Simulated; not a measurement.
# H2Sn2Ga2Ca2, PBE: a self-consistent calculation at fixed positions

Program: an electronic-structure code (development build), plane waves with its own PAW datasets. The cell is strained, with displaced atoms. It was generated, and needn't be a real material.

## Input

Lengths are in Å, energies in eV and positions fractional. Keys for the starting density, mixing and convergence are left out.

```yaml
crystal:
  lattice:
    - [6.660371, 3.891896, -0.012812]
    - [-2.222698, 3.896355, 0.008649]
    - [-0.012156, 0.004295, 4.97499]
  atoms:
    - { symbol: H, position: [0.330315, 0.968521, 0.998228] }
    - { symbol: H, position: [0.843058, 0.556372, 0.984887] }
    - { symbol: Sn, position: [0.163632, 0.501867, 0.446179] }
    - { symbol: Sn, position: [0.666751, 0.988404, 0.481621] }
    - { symbol: Ga, position: [0.32789, 0.00307, 0.593881] }
    - { symbol: Ga, position: [0.845682, 0.494773, 0.627791] }
    - { symbol: Ca, position: [0.993156, 0.005626, 0.952507] }
    - { symbol: Ca, position: [0.488516, 0.494047, 0.961358] }
kpoints:
  mp_grid: { grid: [3, 4, 4], shift: [0.5, 0.5, 0.0] }
magnetization:
  spin_polarized: false
scf:
  occupations: { method: fermi_dirac }
hamiltonian:
  pseudopotentials: { kind: paw }
  xc: pbe
basis:
  ecutwfc: 420
```

## Result

- Free energy: -23282.5051 eV per cell, -2910.3131 eV per atom (its zero depends on the PAW datasets)
- Energy extrapolated to zero smearing: -23282.5031 eV per cell
- Valence electrons: 76
- k-points at the start of the run: 24
- Spin: not polarised

Electrons near each atom are the smooth valence density's integral over a sphere (radii in Å: H 0.66, Sn 1.40, Ga 1.40, Ca 1.40). The spheres may overlap, only waves up to 11 Å⁻¹ are summed, and the values aren't ionic charges.

| Atom | Electrons |
|---|---|
| H 1 | 0.60 |
| H 2 | 0.63 |
| Sn 3 | 12.36 |
| Sn 4 | 12.30 |
| Ga 5 | 12.08 |
| Ga 6 | 12.17 |
| Ca 7 | 8.40 |
| Ca 8 | 8.35 |

Long-wave Fourier components of the smooth valence density, as its integral over the cell times exp(-iG·r), in electrons:

| h k l | d, Å | Re | Im |
|---|---|---|---|
| 1 0 0 | 7.714 | 1.46 | -0.86 |
| 0 0 1 | 4.975 | -22.2 | 13.4 |
| 0 1 0 | 4.486 | 0.05 | 0.29 |
| 1 0 -1 | 4.187 | 3.04 | 0.10 |
| 1 0 1 | 4.174 | -2.96 | 1.67 |
| 1 1 0 | 3.895 | -8.78 | -1.30 |
| 1 -1 0 | 3.860 | -7.72 | -0.73 |
| 2 0 0 | 3.857 | -6.58 | 3.75 |
| 0 1 1 | 3.338 | -1.23 | 0.28 |
| 0 1 -1 | 3.325 | -2.27 | -0.99 |
| 1 1 1 | 3.070 | 39.0 | -3.06 |
| 1 1 -1 | 3.064 | 12.6 | -0.91 |
| 1 -1 -1 | 3.057 | 12.1 | -1.46 |
| 2 0 -1 | 3.053 | 38.5 | 4.69 |

This state isn't known to be the ground state.
